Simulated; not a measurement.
# YbTe, PBE: a self-consistent calculation at fixed positions

Program: an electronic-structure code (development build), plane waves with its own PAW datasets. The cell matches entry 1010893 of the Crystallography Open Database, at 1.040 times its volume per atom.

## Input

Lengths are in Å, energies in eV and positions fractional. Keys for the starting density, mixing and convergence are left out.

```yaml
crystal:
  lattice:
    - [0.0, 3.211439, 3.211439]
    - [3.211439, 0.0, 3.211439]
    - [3.211439, 3.211439, 0.0]
  atoms:
    - { symbol: Yb, position: [0.0, 0.0, 0.0] }
    - { symbol: Te, position: [0.5, 0.5, 0.5] }
kpoints:
  mp_grid: { grid: [5, 5, 5], shift: [0.0, 0.0, 0.0] }
magnetization:
  spin_polarized: false
scf:
  occupations: { method: fermi_dirac }
  lower_state_search: "off"
hamiltonian:
  pseudopotentials: { kind: paw }
  xc: pbe
basis:
  ecutwfc: 420
```

## Result

- Free energy: -20778.0306 eV per cell, -10389.0153 eV per atom (its zero depends on the PAW datasets)
- Energy extrapolated to zero smearing: -20778.0026 eV per cell
- Valence electrons: 40
- k-points at the start of the run: 10
- Spin: not polarised

Electrons near each atom are the smooth valence density's integral over a sphere (radii in Å: Yb 1.40, Te 1.40). The spheres may overlap, only waves up to 11 Å⁻¹ are summed, and the values aren't ionic charges.

| Atom | Electrons |
|---|---|
| Yb 1 | 21.98 |
| Te 2 | 14.23 |

Long-wave Fourier components of the smooth valence density, as its integral over the cell times exp(-iG·r), in electrons:

| h k l | d, Å | Re | Im |
|---|---|---|---|
| 0 0 1 | 3.708 | 7.20 | 0.00 |
| 0 1 0 | 3.708 | 7.20 | 0.00 |
| 1 0 0 | 3.708 | 7.20 | 0.00 |
| 1 1 1 | 3.708 | 7.20 | 0.00 |
| 0 1 1 | 3.211 | 27.1 | 0.00 |
| 1 0 1 | 3.211 | 27.1 | 0.00 |
| 1 1 0 | 3.211 | 27.1 | 0.00 |
| 0 1 -1 | 2.271 | 20.5 | 0.00 |
| 1 0 -1 | 2.271 | 20.5 | 0.00 |
| 1 1 2 | 2.271 | 20.5 | 0.00 |
| 1 -1 0 | 2.271 | 20.5 | 0.00 |
| 1 2 1 | 2.271 | 20.5 | 0.00 |
| 2 1 1 | 2.271 | 20.5 | 0.00 |
| 0 1 2 | 1.937 | 5.93 | 0.00 |

This state isn't known to be the ground state.
